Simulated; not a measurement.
# In2V2O6, PBE: a self-consistent calculation at fixed positions

Program: an electronic-structure code (development build), plane waves with its own PAW datasets. The cell is a known structure type with other elements put in, at an estimated volume. It was generated, and needn't be a real material.

## Input

Lengths are in Å, energies in eV and positions fractional. Keys for the starting density, mixing and convergence are left out.

```yaml
crystal:
  lattice:
    - [3.34935, 0.0, 0.0]
    - [-1.674675, 2.900626, 0.0]
    - [0.0, 0.0, 12.25679]
  atoms:
    - { symbol: In, position: [0.0, 0.0, 0.0] }
    - { symbol: In, position: [0.0, 0.0, 0.5] }
    - { symbol: V, position: [0.66667, 0.33333, 0.25], spin: 2.0 }
    - { symbol: V, position: [0.33333, 0.66667, 0.75], spin: 2.0 }
    - { symbol: O, position: [0.66667, 0.33333, 0.085] }
    - { symbol: O, position: [0.33333, 0.66667, 0.585] }
    - { symbol: O, position: [0.66667, 0.33333, 0.415] }
    - { symbol: O, position: [0.33333, 0.66667, 0.915] }
    - { symbol: O, position: [0.0, 0.0, 0.25] }
    - { symbol: O, position: [0.0, 0.0, 0.75] }
kpoints:
  mp_grid: { grid: [6, 6, 2], shift: [0.0, 0.0, 0.0] }
magnetization:
  spin_polarized: true
scf:
  occupations: { method: fermi_dirac, width: 0.0891 }
hamiltonian:
  pseudopotentials: { kind: paw }
  xc: pbe
basis:
  ecutwfc: 420
```

## Result

- Free energy: -20428.8486 eV per cell, -2042.8849 eV per atom (its zero depends on the PAW datasets)
- Energy extrapolated to zero smearing: -20428.7918 eV per cell
- Valence electrons: 88
- k-points at the start of the run: 14
- Spin: collinear
- Total spin moment of the cell: about 3.5 μB

Electrons near each atom are the smooth valence density's integral over a sphere (radii in Å: In 1.40, V 1.40, O 0.95). The spheres may overlap, only waves up to 11 Å⁻¹ are summed, and the values aren't ionic charges. The spin moments are the program's own, from other spheres that don't overlap.

| Atom | Electrons | Spin moment, μB |
|---|---|---|
| In 1 | 11.60 | 0.01 |
| In 2 | 11.60 | 0.01 |
| V 3 | 12.84 | 1.29 |
| V 4 | 12.84 | 1.29 |
| O 5 | 5.71 | 0.03 |
| O 6 | 5.71 | 0.03 |
| O 7 | 5.71 | 0.03 |
| O 8 | 5.71 | 0.03 |
| O 9 | 5.75 | -0.06 |
| O 10 | 5.75 | -0.06 |

Long-wave Fourier components of the smooth valence density, as the integral over the cell of the density times exp(-iG·r), in electrons:

| h k l | d, Å | Re | Im |
|---|---|---|---|
| 0 0 2 | 6.128 | -0.93 | 0.00 |
| 0 0 4 | 3.064 | 31.2 | 0.00 |
| 0 1 0 | 2.901 | 6.53 | 0.00 |
| 1 0 0 | 2.901 | 6.53 | 0.00 |
| 1 -1 0 | 2.901 | 6.53 | 0.00 |
| 0 1 1 | 2.823 | -21.5 | 0.00 |
| 0 1 -1 | 2.823 | 21.5 | 0.00 |
| 1 0 1 | 2.823 | 21.5 | 0.00 |
| 1 0 -1 | 2.823 | -21.5 | 0.00 |
| 1 -1 1 | 2.823 | -21.5 | 0.00 |
| 1 -1 -1 | 2.823 | 21.5 | 0.00 |
| 0 1 2 | 2.622 | 8.68 | 0.00 |
| 0 1 -2 | 2.622 | 8.68 | 0.00 |
| 1 0 2 | 2.622 | 8.68 | 0.00 |

This state isn't known to be the ground state.
